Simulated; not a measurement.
# Zn2Cr4V8, r2SCAN: a self-consistent calculation at fixed positions

Program: an electronic-structure code (development build), plane waves with its own PAW datasets. The cell is a known structure type with other elements put in, at an estimated volume. It was generated, and needn't be a real material.

## Input

Lengths are in Å, energies in eV and positions fractional. Keys for the starting density, mixing and convergence are left out.

```yaml
crystal:
  lattice:
    - [0.0, 4.543262, 4.543262]
    - [4.543262, 0.0, 4.543262]
    - [4.543262, 4.543262, 0.0]
  atoms:
    - { symbol: Zn, position: [0.0, 0.0, 0.0] }
    - { symbol: Zn, position: [0.25, 0.25, 0.25] }
    - { symbol: Cr, position: [0.625, 0.625, 0.625] }
    - { symbol: Cr, position: [0.125, 0.625, 0.625] }
    - { symbol: Cr, position: [0.625, 0.625, 0.125] }
    - { symbol: Cr, position: [0.625, 0.125, 0.625] }
    - { symbol: V, position: [0.3842, 0.3842, 0.3842] }
    - { symbol: V, position: [0.4026, 0.8658, 0.8658] }
    - { symbol: V, position: [0.3842, 0.3842, 0.8474] }
    - { symbol: V, position: [0.8658, 0.4026, 0.8658] }
    - { symbol: V, position: [0.8474, 0.3842, 0.3842] }
    - { symbol: V, position: [0.8658, 0.8658, 0.8658] }
    - { symbol: V, position: [0.3842, 0.8474, 0.3842] }
    - { symbol: V, position: [0.8658, 0.8658, 0.4026] }
kpoints:
  mp_grid: { grid: [4, 4, 4], shift: [0.0, 0.0, 0.0] }
magnetization:
  spin_polarized: false
scf:
  occupations: { method: fermi_dirac }
  lower_state_search: "off"
hamiltonian:
  pseudopotentials: { kind: paw }
  xc: r2scan
basis:
  ecutwfc: 500
```

## Result

- Free energy: -43495.9691 eV per cell, -3106.8549 eV per atom (its zero depends on the PAW datasets)
- Energy extrapolated to zero smearing: -43495.7645 eV per cell
- Valence electrons: 184
- k-points at the start of the run: 8
- Spin: not polarised

Electrons near each atom are the smooth valence density's integral over a sphere (radii in Å: Zn 1.40, Cr 1.40, V 1.40). The spheres may overlap, only waves up to 11 Å⁻¹ are summed, and the values aren't ionic charges.

| Atom | Electrons |
|---|---|
| Zn 1 | 12.49 |
| Zn 2 | 12.49 |
| Cr 3 | 14.81 |
| Cr 4 | 14.81 |
| Cr 5 | 14.81 |
| Cr 6 | 14.81 |
| V 7 | 12.95 |
| V 8 | 12.95 |
| V 9 | 12.95 |
| V 10 | 12.95 |
| V 11 | 12.95 |
| V 12 | 12.95 |
| V 13 | 12.95 |
| V 14 | 12.95 |

Long-wave Fourier components of the smooth valence density, as its integral over the cell times exp(-iG·r), in electrons:

| h k l | d, Å | Re | Im |
|---|---|---|---|
| 0 0 1 | 5.246 | -12.2 | 12.2 |
| 0 1 0 | 5.246 | -12.2 | 12.2 |
| 1 0 0 | 5.246 | -12.2 | 12.2 |
| 1 1 1 | 5.246 | -12.2 | -12.2 |
| 0 1 -1 | 3.213 | 18.5 | 0.00 |
| 1 0 -1 | 3.213 | 18.5 | 0.00 |
| 1 1 2 | 3.213 | 18.5 | 0.00 |
| 1 2 1 | 3.213 | 18.5 | 0.00 |
| 1 -1 0 | 3.213 | 18.5 | 0.00 |
| 2 1 1 | 3.213 | 18.5 | 0.00 |
| 0 1 2 | 2.740 | 19.2 | 19.2 |
| 0 2 1 | 2.740 | 19.2 | 19.2 |
| 1 0 2 | 2.740 | 19.2 | 19.2 |
| 1 2 2 | 2.740 | 19.2 | -19.2 |

This state isn't known to be the ground state.
